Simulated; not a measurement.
# Ba2Ti2O6, r2SCAN +U: a self-consistent calculation at fixed positions

Program: an electronic-structure code (development build), plane waves with its own PAW datasets. The cell matches entry 9016638 of the Crystallography Open Database, at 0.966 times its volume per atom.

## Input

Lengths are in Å, energies in eV and positions fractional. Keys for the starting density, mixing and convergence are left out.

```yaml
crystal:
  lattice:
    - [-3.94228395, 2.80544411, 2.81285925]
    - [0.0, -2.80544411, 2.81285925]
    - [-3.94228395, -2.80544411, -2.81285925]
  atoms:
    - { symbol: Ba, position: [0.0, 0.0, 0.0] }
    - { symbol: Ba, position: [0.5, 0.0, 0.5] }
    - { symbol: Ti, position: [0.00845, 0.5169, 0.49155] }
    - { symbol: Ti, position: [0.50845, 0.5169, 0.99155] }
    - { symbol: O, position: [0.2005, 0.401, 0.7995] }
    - { symbol: O, position: [0.7005, 0.401, 0.2995] }
    - { symbol: O, position: [0.0023, 0.9926, 0.4977] }
    - { symbol: O, position: [0.5023, 0.9926, 0.9977] }
    - { symbol: O, position: [0.2463, 0.5046, 0.2537] }
    - { symbol: O, position: [0.7463, 0.5046, 0.7537] }
kpoints:
  mp_grid: { grid: [3, 5, 3], shift: [0.5, 0.0, 0.5] }
magnetization:
  spin_polarized: true
scf:
  occupations: { method: methfessel_paxton, width: 0.2969 }
hamiltonian:
  pseudopotentials: { kind: paw }
  xc: r2scan
  hubbard:
    projectors: all-electron-ortho-atomic
    sites: [{ species: Ti, l: d, u_eff: 2.6 }]
basis:
  ecutwfc: 500
```

## Result

- Free energy: -20360.8570 eV per cell, -2036.0857 eV per atom (its zero depends on the PAW datasets)
- Energy extrapolated to zero smearing: -20360.8570 eV per cell
- Valence electrons: 80
- k-points at the start of the run: 16
- Spin: collinear, with every site's spin moment under 0.01 μB

Electrons near each atom are the smooth valence density's integral over a sphere (radii in Å: Ba 1.40, Ti 1.40, O 0.95). The spheres may overlap, only waves up to 11 Å⁻¹ are summed, and the values aren't ionic charges.

| Atom | Electrons |
|---|---|
| Ba 1 | 7.56 |
| Ba 2 | 7.56 |
| Ti 3 | 11.62 |
| Ti 4 | 11.62 |
| O 5 | 5.77 |
| O 6 | 5.77 |
| O 7 | 5.78 |
| O 8 | 5.78 |
| O 9 | 5.78 |
| O 10 | 5.78 |

Long-wave Fourier components of the smooth valence density, as its integral over the cell times exp(-iG·r), in electrons:

| h k l | d, Å | Re | Im |
|---|---|---|---|
| 0 1 0 | 3.973 | -14.9 | -3.43 |
| 1 0 -1 | 3.973 | -14.9 | -3.43 |
| 1 0 1 | 3.942 | -16.9 | 0.00 |
| 1 1 -1 | 2.813 | 4.60 | 5.13 |
| 1 -1 -1 | 2.805 | 10.8 | 0.00 |
| 0 0 2 | 2.798 | 12.3 | 7.18 |
| 1 1 1 | 2.798 | 12.3 | -7.18 |
| 1 -1 1 | 2.798 | 12.3 | 7.18 |
| 2 0 0 | 2.798 | 12.3 | -7.18 |
| 0 1 -2 | 2.290 | 9.46 | 9.64 |
| 2 1 0 | 2.290 | 9.46 | 9.64 |
| 0 1 2 | 2.286 | 14.0 | 0.00 |
| 2 -1 0 | 2.286 | 14.0 | 0.00 |
| 0 2 0 | 1.986 | 25.0 | 4.08 |

This state isn't known to be the ground state.
